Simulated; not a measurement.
# O12Ti4Fe4, PBE +U: a self-consistent calculation at fixed positions

Program: an electronic-structure code (development build), plane waves with its own PAW datasets. The cell matches entry 1539090 of the Crystallography Open Database, at 1.018 times its volume per atom.

## Input

Lengths are in Å, energies in eV and positions fractional. Keys for the starting density, mixing and convergence are left out.

```yaml
crystal:
  lattice:
    - [8.79187573, 4.54560019, 0.0]
    - [6.44169184, 6.21085323, 4.22958659]
    - [8.79187573, 1.66525304, 4.22958659]
  atoms:
    - { symbol: O, position: [0.14, 0.82, 0.415] }
    - { symbol: O, position: [0.64, 0.32, 0.915] }
    - { symbol: O, position: [0.415, 0.14, 0.82] }
    - { symbol: O, position: [0.915, 0.64, 0.32] }
    - { symbol: O, position: [0.32, 0.915, 0.64] }
    - { symbol: O, position: [0.82, 0.415, 0.14] }
    - { symbol: O, position: [0.36, 0.68, 0.085] }
    - { symbol: O, position: [0.86, 0.18, 0.585] }
    - { symbol: O, position: [0.085, 0.36, 0.68] }
    - { symbol: O, position: [0.585, 0.86, 0.18] }
    - { symbol: O, position: [0.18, 0.585, 0.86] }
    - { symbol: O, position: [0.68, 0.085, 0.36] }
    - { symbol: Ti, position: [0.071, 0.071, 0.071], spin: -1.0 }
    - { symbol: Ti, position: [0.571, 0.571, 0.571], spin: 1.0 }
    - { symbol: Ti, position: [0.429, 0.429, 0.429], spin: -1.0 }
    - { symbol: Ti, position: [0.929, 0.929, 0.929], spin: 1.0 }
    - { symbol: Fe, position: [0.179, 0.179, 0.179], spin: -4.0 }
    - { symbol: Fe, position: [0.679, 0.679, 0.679], spin: 4.0 }
    - { symbol: Fe, position: [0.321, 0.321, 0.321], spin: 4.0 }
    - { symbol: Fe, position: [0.821, 0.821, 0.821], spin: 4.0 }
kpoints:
  mp_grid: { grid: [4, 4, 4], shift: [0.0, 0.0, 0.0] }
magnetization:
  spin_polarized: true
scf:
  occupations: { method: fermi_dirac, width: 0.0189 }
hamiltonian:
  pseudopotentials: { kind: paw }
  xc: pbe
  hubbard:
    projectors: all-electron-ortho-atomic
    sites:
      - { species: Fe, l: d, u_eff: 3.25 }
      - { species: Ti, l: d, u_eff: 2.46 }
basis:
  ecutwfc: 420
```

## Result

- Free energy: -34730.9869 eV per cell, -1736.5493 eV per atom (its zero depends on the PAW datasets)
- Energy extrapolated to zero smearing: -34730.9869 eV per cell
- Valence electrons: 184
- k-points at the start of the run: 36 (the crystal's symmetry wasn't imposed)
- Spin: collinear
- Total spin moment of the cell: about 8.0 μB

Electrons near each atom are the smooth valence density's integral over a sphere (radii in Å: O 0.95, Ti 1.40, Fe 1.40). The spheres may overlap, only waves up to 11 Å⁻¹ are summed, and the values aren't ionic charges. The spin moments are the program's own, from other spheres that don't overlap.

| Atom | Electrons | Spin moment, μB |
|---|---|---|
| O 1 | 5.74 | 0.01 |
| O 2 | 5.74 | 0.04 |
| O 3 | 5.74 | 0.00 |
| O 4 | 5.74 | 0.04 |
| O 5 | 5.74 | 0.03 |
| O 6 | 5.74 | 0.00 |
| O 7 | 5.74 | 0.04 |
| O 8 | 5.74 | -0.01 |
| O 9 | 5.74 | 0.03 |
| O 10 | 5.74 | 0.00 |
| O 11 | 5.74 | 0.00 |
| O 12 | 5.74 | 0.04 |
| Ti 13 | 11.51 | 0.10 |
| Ti 14 | 11.51 | 0.03 |
| Ti 15 | 11.52 | 0.01 |
| Ti 16 | 11.51 | 0.07 |
| Fe 17 | 15.58 | -3.33 |
| Fe 18 | 15.57 | 3.34 |
| Fe 19 | 15.58 | 3.34 |
| Fe 20 | 15.58 | 3.33 |

Long-wave Fourier components of the smooth valence density, as its integral over the cell times exp(-iG·r), in electrons:

| h k l | d, Å | Re | Im |
|---|---|---|---|
| 2 2 2 | 4.723 | 15.3 | 0.00 |
| 0 0 1 | 4.378 | 0.02 | 0.00 |
| 1 0 1 | 4.230 | -8.17 | 0.00 |
| 1 1 0 | 4.230 | -8.16 | 0.03 |
| 0 1 1 | 4.230 | -8.16 | -0.03 |
| 1 1 2 | 3.757 | -25.9 | 0.03 |
| 2 1 1 | 3.757 | -25.9 | -0.06 |
| 1 2 1 | 3.757 | -25.9 | 0.04 |
| 2 1 2 | 3.491 | 0.10 | 0.02 |
| 2 2 1 | 3.491 | -0.05 | 0.05 |
| 1 2 2 | 3.491 | -0.04 | -0.06 |
| 3 2 2 | 2.989 | 0.00 | -0.12 |
| 2 2 3 | 2.989 | 0.02 | 0.06 |
| 2 3 2 | 2.989 | -0.02 | 0.06 |

This state isn't known to be the ground state.
